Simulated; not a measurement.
# Mg2Li2H2O8, a composed functional: a self-consistent calculation at fixed positions

Program: an electronic-structure code (development build), plane waves with its own PAW datasets. The cell is a known structure type with other elements put in, at an estimated volume. It was generated, and needn't be a real material.

## Input

Lengths are in Å, energies in eV and positions fractional. Keys for the starting density, mixing and convergence are left out.

```yaml
crystal:
  lattice:
    - [4.80677, 0.0, 0.0]
    - [-2.403385, 4.162788, 0.0]
    - [0.0, 0.0, 8.066524]
  atoms:
    - { symbol: Mg, position: [0.0, 0.0, 0.0] }
    - { symbol: Mg, position: [0.0, 0.0, 0.5] }
    - { symbol: Li, position: [0.3333, 0.6667, 0.18] }
    - { symbol: Li, position: [0.6667, 0.3333, 0.68] }
    - { symbol: H, position: [0.3333, 0.6667, 0.7925] }
    - { symbol: H, position: [0.6667, 0.3333, 0.2925] }
    - { symbol: O, position: [0.3333, 0.6667, 0.9678] }
    - { symbol: O, position: [0.6667, 0.3333, 0.4678] }
    - { symbol: O, position: [0.3973, 0.3613, 0.2337] }
    - { symbol: O, position: [0.6387, 0.036, 0.2337] }
    - { symbol: O, position: [0.964, 0.6027, 0.2337] }
    - { symbol: O, position: [0.3613, 0.3973, 0.7337] }
    - { symbol: O, position: [0.036, 0.6387, 0.7337] }
    - { symbol: O, position: [0.6027, 0.964, 0.7337] }
kpoints:
  mp_grid: { grid: [4, 4, 3], shift: [0.0, 0.0, 0.5] }
magnetization:
  spin_polarized: false
scf:
  occupations: { method: fermi_dirac }
  lower_state_search: "off"
hamiltonian:
  pseudopotentials: { kind: paw }
  xc: { exchange: r2scan, correlation: pbe }
basis:
  ecutwfc: 500
```

## Result

- Free energy: -8820.4043 eV per cell, -630.0289 eV per atom (its zero depends on the PAW datasets)
- Energy extrapolated to zero smearing: -8820.1008 eV per cell
- Valence electrons: 76
- k-points at the start of the run: 17
- Spin: not polarised

Electrons near each atom are the smooth valence density's integral over a sphere (radii in Å: Mg 1.40, Li 1.40, H 0.66, O 0.95). The spheres may overlap, only waves up to 11 Å⁻¹ are summed, and the values aren't ionic charges.

| Atom | Electrons |
|---|---|
| Mg 1 | 8.31 |
| Mg 2 | 8.31 |
| Li 3 | 6.11 |
| Li 4 | 6.11 |
| H 5 | 0.60 |
| H 6 | 0.60 |
| O 7 | 5.43 |
| O 8 | 5.43 |
| O 9 | 5.43 |
| O 10 | 5.43 |
| O 11 | 5.43 |
| O 12 | 5.43 |
| O 13 | 5.43 |
| O 14 | 5.43 |

Long-wave Fourier components of the smooth valence density, as its integral over the cell times exp(-iG·r), in electrons:

| h k l | d, Å | Re | Im |
|---|---|---|---|
| 0 1 0 | 4.163 | 2.67 | 0.00 |
| 1 0 0 | 4.163 | 2.67 | 0.00 |
| 1 -1 0 | 4.163 | 2.66 | 0.00 |
| 0 0 2 | 4.033 | -9.32 | -5.16 |
| 0 1 1 | 3.699 | -3.11 | 9.84 |
| 0 1 -1 | 3.699 | 3.11 | 9.84 |
| 1 0 1 | 3.699 | 3.11 | -9.84 |
| 1 0 -1 | 3.699 | -3.11 | -9.84 |
| 1 -1 1 | 3.699 | -3.12 | 9.83 |
| 1 -1 -1 | 3.699 | 3.12 | 9.83 |
| 0 1 2 | 2.897 | 15.2 | 0.30 |
| 0 1 -2 | 2.897 | 15.2 | -0.30 |
| 1 0 2 | 2.897 | 15.2 | 0.30 |
| 1 0 -2 | 2.897 | 15.2 | -0.30 |

This state isn't known to be the ground state.
